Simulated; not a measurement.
# Ge2Cd2Ba, HSE06: a self-consistent calculation at fixed positions

Program: an electronic-structure code (development build), plane waves with its own PAW datasets. The cell is strained, with displaced atoms. It was generated, and needn't be a real material.

## Input

Lengths are in Å, energies in eV and positions fractional. Keys for the starting density, mixing and convergence are left out.

```yaml
crystal:
  lattice:
    - [0.065109, 4.784707, -0.162247]
    - [4.569929, 0.065109, -0.095858]
    - [2.434729, 2.623294, -5.647686]
  atoms:
    - { symbol: Ge, position: [0.381156, 0.367299, 0.241226] }
    - { symbol: Ge, position: [0.623871, 0.609517, 0.778395] }
    - { symbol: Cd, position: [0.755612, 0.238993, 0.498267] }
    - { symbol: Cd, position: [0.251864, 0.753409, 0.494435] }
    - { symbol: Ba, position: [0.977321, 0.980841, 0.024954] }
kpoints:
  mp_grid: { grid: [3, 3, 2], shift: [0, 0, 0] }
magnetization:
  spin_polarized: false
scf:
  occupations: { method: fermi_dirac, width: 0.1129 }
hamiltonian:
  pseudopotentials: { kind: paw }
  xc: hse06
basis:
  ecutwfc: 420
```

## Result

The hybrid ran on the mesh above. Its free energy and density were then corrected to a 4×4×3 mesh, by adding the change that a PBE run showed between the two meshes.

- Free energy: -31063.8838 eV per cell, -6212.7768 eV per atom (its zero depends on the PAW datasets)
- Valence electrons: 78
- k-points at the start of the run: 10
- Spin: not polarised

Electrons near each atom are the smooth valence density's integral over a sphere (radii in Å: Ge 1.40, Cd 1.40, Ba 1.40). The spheres may overlap, only waves up to 11 Å⁻¹ are summed, and the values aren't ionic charges.

| Atom | Electrons |
|---|---|
| Ge 1 | 13.02 |
| Ge 2 | 12.95 |
| Cd 3 | 18.83 |
| Cd 4 | 18.86 |
| Ba 5 | 7.39 |

Long-wave Fourier components of the smooth valence density, as its integral over the cell times exp(-iG·r), in electrons:

| h k l | d, Å | Re | Im |
|---|---|---|---|
| 0 0 1 | 5.505 | -25.3 | -2.06 |
| 1 0 1 | 4.495 | -12.8 | 1.30 |
| 0 1 1 | 4.280 | -13.1 | -0.46 |
| 1 0 0 | 4.274 | -10.7 | 1.06 |
| 0 1 0 | 4.158 | -9.57 | -0.51 |
| 1 1 1 | 3.343 | -4.31 | -0.34 |
| 1 -1 0 | 3.258 | -4.34 | -0.36 |
| 1 0 2 | 3.012 | 14.9 | -2.04 |
| 1 1 2 | 2.962 | 33.6 | 0.83 |
| 0 1 2 | 2.919 | 14.2 | -1.10 |
| 1 -1 1 | 2.826 | 30.9 | -1.37 |
| 1 0 -1 | 2.817 | 14.1 | 1.39 |
| 0 1 -1 | 2.805 | 12.5 | 2.31 |
| 1 -1 -1 | 2.782 | 30.4 | -1.34 |

This state isn't known to be the ground state.
